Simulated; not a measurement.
# BiRbF6, a composed functional: a self-consistent calculation at fixed positions

Program: an electronic-structure code (development build), plane waves with its own PAW datasets. The cell is strained, with displaced atoms. It was generated, and needn't be a real material.

## Input

Lengths are in Å, energies in eV and positions fractional. Keys for the starting density, mixing and convergence are left out.

```yaml
crystal:
  lattice:
    - [3.727664, 2.227548, 2.69892]
    - [-3.812324, 2.263385, 2.792721]
    - [-0.011294, -4.144328, 2.452379]
  atoms:
    - { symbol: Bi, position: [0.991374, 0.005571, 0.99974] }
    - { symbol: Rb, position: [0.498793, 0.500644, 0.496933] }
    - { symbol: F, position: [0.718076, 0.780698, 0.099139] }
    - { symbol: F, position: [0.107171, 0.715276, 0.784663] }
    - { symbol: F, position: [0.784439, 0.100404, 0.716881] }
    - { symbol: F, position: [0.286054, 0.217444, 0.901337] }
    - { symbol: F, position: [0.895451, 0.286089, 0.21474] }
    - { symbol: F, position: [0.207715, 0.902893, 0.27484] }
kpoints:
  mp_grid: { grid: [4, 4, 4], shift: [0.0, 0.0, 0.5] }
magnetization:
  spin_polarized: false
scf:
  occupations: { method: fermi_dirac }
  lower_state_search: "off"
hamiltonian:
  pseudopotentials: { kind: paw }
  xc: { exchange: { pbe: 0.8, slater: 0.2 }, correlation: lyp }
basis:
  ecutwfc: 420
```

## Result

- Free energy: -20363.2665 eV per cell, -2545.4083 eV per atom (its zero depends on the PAW datasets)
- Energy extrapolated to zero smearing: -20363.2665 eV per cell
- Valence electrons: 66
- k-points at the start of the run: 32
- Spin: not polarised

Electrons near each atom are the smooth valence density's integral over a sphere (radii in Å: Bi 1.40, Rb 1.40, F 0.96). The spheres may overlap, only waves up to 11 Å⁻¹ are summed, and the values aren't ionic charges.

| Atom | Electrons |
|---|---|
| Bi 1 | 14.79 |
| Rb 2 | 7.44 |
| F 3 | 6.76 |
| F 4 | 6.76 |
| F 5 | 6.86 |
| F 6 | 6.74 |
| F 7 | 6.81 |
| F 8 | 6.85 |

Long-wave Fourier components of the smooth valence density, as its integral over the cell times exp(-iG·r), in electrons:

| h k l | d, Å | Re | Im |
|---|---|---|---|
| 0 1 0 | 5.201 | 14.9 | -0.42 |
| 1 0 0 | 5.070 | 15.2 | 0.54 |
| 0 0 1 | 4.761 | 15.5 | -0.16 |
| 1 -1 0 | 3.769 | 11.8 | 0.53 |
| 0 1 -1 | 3.713 | 11.8 | -0.24 |
| 1 0 -1 | 3.688 | 11.2 | 0.54 |
| 1 1 0 | 3.506 | 16.0 | 0.34 |
| 0 1 1 | 3.340 | 15.0 | -0.08 |
| 1 0 1 | 3.287 | 15.1 | -0.11 |
| 1 1 -1 | 3.051 | 11.0 | 0.04 |
| 1 -1 -1 | 2.967 | 11.2 | 0.76 |
| 1 -1 1 | 2.943 | 9.80 | -0.22 |
| 1 1 1 | 2.639 | -20.9 | -0.10 |
| 0 2 0 | 2.600 | -5.10 | -0.58 |

This state isn't known to be the ground state.
